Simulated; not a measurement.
# I8, PBE: a self-consistent calculation at fixed positions

Program: an electronic-structure code (development build), plane waves with its own PAW datasets. The cell is strained, with displaced atoms. It was generated, and needn't be a real material.

## Input

Lengths are in Å, energies in eV and positions fractional. Keys for the starting density, mixing and convergence are left out.

```yaml
crystal:
  lattice:
    - [3.537798, 6.818328, 0.015148]
    - [3.478002, -2.242361, 0.100585]
    - [3.290961, 2.37723, -9.264048]
  atoms:
    - { symbol: I, position: [0.123422, 0.974354, 0.881363] }
    - { symbol: I, position: [0.618793, 0.45489, 0.916316] }
    - { symbol: I, position: [0.432528, 0.198523, 0.377649] }
    - { symbol: I, position: [0.975694, 0.633327, 0.360367] }
    - { symbol: I, position: [0.364093, 0.547463, 0.105754] }
    - { symbol: I, position: [0.859453, 0.95794, 0.122371] }
    - { symbol: I, position: [0.052934, 0.337848, 0.629295] }
    - { symbol: I, position: [0.557481, 0.886416, 0.619344] }
kpoints:
  mp_grid: { grid: [3, 5, 2], shift: [0.0, 0.5, 0.5] }
magnetization:
  spin_polarized: false
scf:
  occupations: { method: fermi_dirac }
  lower_state_search: "off"
hamiltonian:
  pseudopotentials: { kind: paw }
  xc: pbe
basis:
  ecutwfc: 420
```

## Result

- Free energy: -60099.7370 eV per cell, -7512.4671 eV per atom (its zero depends on the PAW datasets)
- Energy extrapolated to zero smearing: -60099.6996 eV per cell
- Valence electrons: 136
- k-points at the start of the run: 15
- Spin: not polarised

Electrons near each atom are the smooth valence density's integral over a sphere (radii in Å: I 1.40). The spheres may overlap, only waves up to 11 Å⁻¹ are summed, and the values aren't ionic charges.

| Atom | Electrons |
|---|---|
| I 1 | 15.09 |
| I 2 | 15.31 |
| I 3 | 14.96 |
| I 4 | 14.99 |
| I 5 | 15.30 |
| I 6 | 15.09 |
| I 7 | 14.99 |
| I 8 | 14.96 |

Long-wave Fourier components of the smooth valence density, as its integral over the cell times exp(-iG·r), in electrons:

| h k l | d, Å | Re | Im |
|---|---|---|---|
| 0 0 1 | 9.313 | 5.02 | -2.98 |
| 1 0 0 | 7.096 | 0.67 | -3.54 |
| 1 0 1 | 7.053 | -1.21 | 3.03 |
| 1 0 -1 | 4.841 | -1.98 | 2.71 |
| 1 0 2 | 4.800 | -4.50 | 3.46 |
| 0 0 2 | 4.657 | 9.51 | -1.60 |
| 0 1 0 | 4.062 | -1.07 | 0.38 |
| 0 1 1 | 3.978 | 3.88 | 14.0 |
| 2 0 1 | 3.824 | 21.3 | 2.72 |
| 1 -1 0 | 3.776 | 14.0 | -1.74 |
| 1 -1 1 | 3.550 | 21.1 | -6.30 |
| 2 0 0 | 3.548 | 33.5 | -2.92 |
| 2 0 2 | 3.526 | 15.0 | 1.46 |
| 0 1 -1 | 3.512 | -7.19 | 0.83 |

This state isn't known to be the ground state.
